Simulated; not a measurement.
# Al2B2O6, r2SCAN: a self-consistent calculation at fixed positions

Program: an electronic-structure code (development build), plane waves with its own PAW datasets. The cell is strained, with displaced atoms. It was generated, and needn't be a real material.

## Input

Lengths are in Å, energies in eV and positions fractional. Keys for the starting density, mixing and convergence are left out.

```yaml
crystal:
  lattice:
    - [4.479446, -0.014247, 0.014323]
    - [-2.252062, 3.886669, -0.002487]
    - [-2.229134, 1.305846, 4.594737]
  atoms:
    - { symbol: Al, position: [0.996134, 0.005753, 0.992353] }
    - { symbol: Al, position: [0.503963, 0.501636, 0.503723] }
    - { symbol: B, position: [0.245382, 0.753982, 0.746741] }
    - { symbol: B, position: [0.742075, 0.249248, 0.249874] }
    - { symbol: O, position: [0.940702, 0.75152, 0.749105] }
    - { symbol: O, position: [0.253771, 0.452864, 0.748381] }
    - { symbol: O, position: [0.561926, 0.066224, 0.746342] }
    - { symbol: O, position: [0.068065, 0.259427, 0.25331] }
    - { symbol: O, position: [0.745637, 0.555725, 0.250768] }
    - { symbol: O, position: [0.426708, 0.930172, 0.252777] }
kpoints:
  mp_grid: { grid: [5, 5, 4], shift: [0.0, 0.5, 0.0] }
magnetization:
  spin_polarized: false
scf:
  occupations: { method: fermi_dirac }
  lower_state_search: "off"
hamiltonian:
  pseudopotentials: { kind: paw }
  xc: r2scan
basis:
  ecutwfc: 500
```

## Result

- Free energy: -4819.2253 eV per cell, -481.9225 eV per atom (its zero depends on the PAW datasets)
- Energy extrapolated to zero smearing: -4819.2253 eV per cell
- Valence electrons: 48
- k-points at the start of the run: 51
- Spin: not polarised

Electrons near each atom are the smooth valence density's integral over a sphere (radii in Å: Al 1.40, B 1.15, O 0.95). The spheres may overlap, only waves up to 11 Å⁻¹ are summed, and the values aren't ionic charges.

| Atom | Electrons |
|---|---|
| Al 1 | 3.38 |
| Al 2 | 3.62 |
| B 3 | 5.29 |
| B 4 | 4.97 |
| O 5 | 6.03 |
| O 6 | 6.03 |
| O 7 | 6.01 |
| O 8 | 5.97 |
| O 9 | 6.02 |
| O 10 | 5.98 |

Long-wave Fourier components of the smooth valence density, as its integral over the cell times exp(-iG·r), in electrons:

| h k l | d, Å | Re | Im |
|---|---|---|---|
| 0 0 1 | 4.600 | -0.49 | 0.07 |
| 1 -1 -1 | 3.740 | 0.21 | 0.13 |
| 0 1 0 | 3.732 | -0.61 | 0.34 |
| 1 0 0 | 3.732 | -0.19 | -0.56 |
| 1 -1 0 | 3.395 | -4.24 | -0.21 |
| 0 1 1 | 3.385 | -4.10 | 0.38 |
| 1 0 -1 | 3.365 | -3.25 | -0.02 |
| 1 0 1 | 2.584 | 3.72 | 0.12 |
| 1 -1 -2 | 2.576 | 4.48 | 0.08 |
| 0 1 -1 | 2.575 | 4.12 | -0.22 |
| 0 0 2 | 2.300 | -23.4 | 0.01 |
| 1 -1 1 | 2.256 | 0.04 | -0.21 |
| 0 1 2 | 2.252 | 0.51 | -0.29 |
| 1 -2 -1 | 2.246 | -9.58 | -0.35 |

This state isn't known to be the ground state.
